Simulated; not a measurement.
# Mg4Na4As4, r2SCAN: a self-consistent calculation at fixed positions

Program: an electronic-structure code (development build), plane waves with its own PAW datasets. The cell is a slab in vacuum. It was generated, and needn't be a real material.

## Input

Lengths are in Å, energies in eV and positions fractional. Keys for the starting density, mixing and convergence are left out.

```yaml
crystal:
  lattice:
    - [4.431422, 0.0, 0.0]
    - [-0.027496, -4.502064, 0.0]
    - [0.0, 0.0, 29.89830201]
  atoms:
    - { symbol: Mg, position: [0.98234, 0.014042, 0.47516209] }
    - { symbol: Mg, position: [0.993695, 0.948508, 0.70360533] }
    - { symbol: Mg, position: [0.486871, 0.466191, 0.47138964] }
    - { symbol: Mg, position: [0.490702, 0.471258, 0.71570292] }
    - { symbol: Na, position: [0.019236, 0.523997, 0.3865762] }
    - { symbol: Na, position: [0.014006, 0.452848, 0.63215256] }
    - { symbol: Na, position: [0.490452, 0.024779, 0.31672946] }
    - { symbol: Na, position: [0.528846, 0.977336, 0.55682262] }
    - { symbol: As, position: [0.999784, 0.490254, 0.28429708] }
    - { symbol: As, position: [0.056908, 0.510551, 0.51887106] }
    - { symbol: As, position: [0.523252, 0.995373, 0.41599398] }
    - { symbol: As, position: [0.4768, 0.989423, 0.64659325] }
kpoints:
  mp_grid: { grid: [4, 4, 1], shift: [0.0, 0.0, 0.0] }
magnetization:
  spin_polarized: false
scf:
  occupations: { method: cold, width: 0.1173 }
  lower_state_search: "off"
hamiltonian:
  pseudopotentials: { kind: paw }
  xc: r2scan
efield:
  axis: 3
  dipole_correction: true
  amplitude: -0.053
basis:
  ecutwfc: 500
```

## Result

- Free energy: -33121.2104 eV per cell, -2760.1009 eV per atom (its zero depends on the PAW datasets)
- Energy extrapolated to zero smearing: -33121.2097 eV per cell
- Valence electrons: 136
- k-points at the start of the run: 10
- Spin: not polarised

Electrons near each atom are the smooth valence density's integral over a sphere (radii in Å: Mg 1.40, Na 1.40, As 1.40). The spheres may overlap, only waves up to 11 Å⁻¹ are summed, and the values aren't ionic charges.

| Atom | Electrons |
|---|---|
| Mg 1 | 8.99 |
| Mg 2 | 8.80 |
| Mg 3 | 9.05 |
| Mg 4 | 8.71 |
| Na 5 | 8.21 |
| Na 6 | 8.25 |
| Na 7 | 8.19 |
| Na 8 | 8.25 |
| As 9 | 13.60 |
| As 10 | 14.23 |
| As 11 | 14.07 |
| As 12 | 14.03 |

Long-wave Fourier components of the smooth valence density, as its integral over the cell times exp(-iG·r), in electrons:

| h k l | d, Å | Re | Im |
|---|---|---|---|
| 0 0 1 | 29.898 | -89.4 | 3.15 |
| 0 0 2 | 14.949 | 6.96 | -1.00 |
| 0 0 3 | 9.966 | 20.6 | -7.32 |
| 0 0 4 | 7.475 | 10.4 | 16.6 |
| 0 0 5 | 5.980 | -31.7 | -18.4 |
| 0 0 6 | 4.983 | 12.0 | 8.64 |
| 0 1 0 | 4.502 | 0.15 | -1.23 |
| 0 1 1 | 4.452 | -5.33 | 9.70 |
| 0 1 -1 | 4.452 | -1.57 | -8.45 |
| 1 0 0 | 4.431 | -0.51 | -4.95 |
| 1 0 1 | 4.383 | 4.58 | -5.32 |
| 1 0 -1 | 4.383 | 0.44 | 12.7 |
| 0 1 2 | 4.311 | 4.07 | -3.75 |
| 0 1 -2 | 4.311 | 2.30 | 4.22 |

This state isn't known to be the ground state.
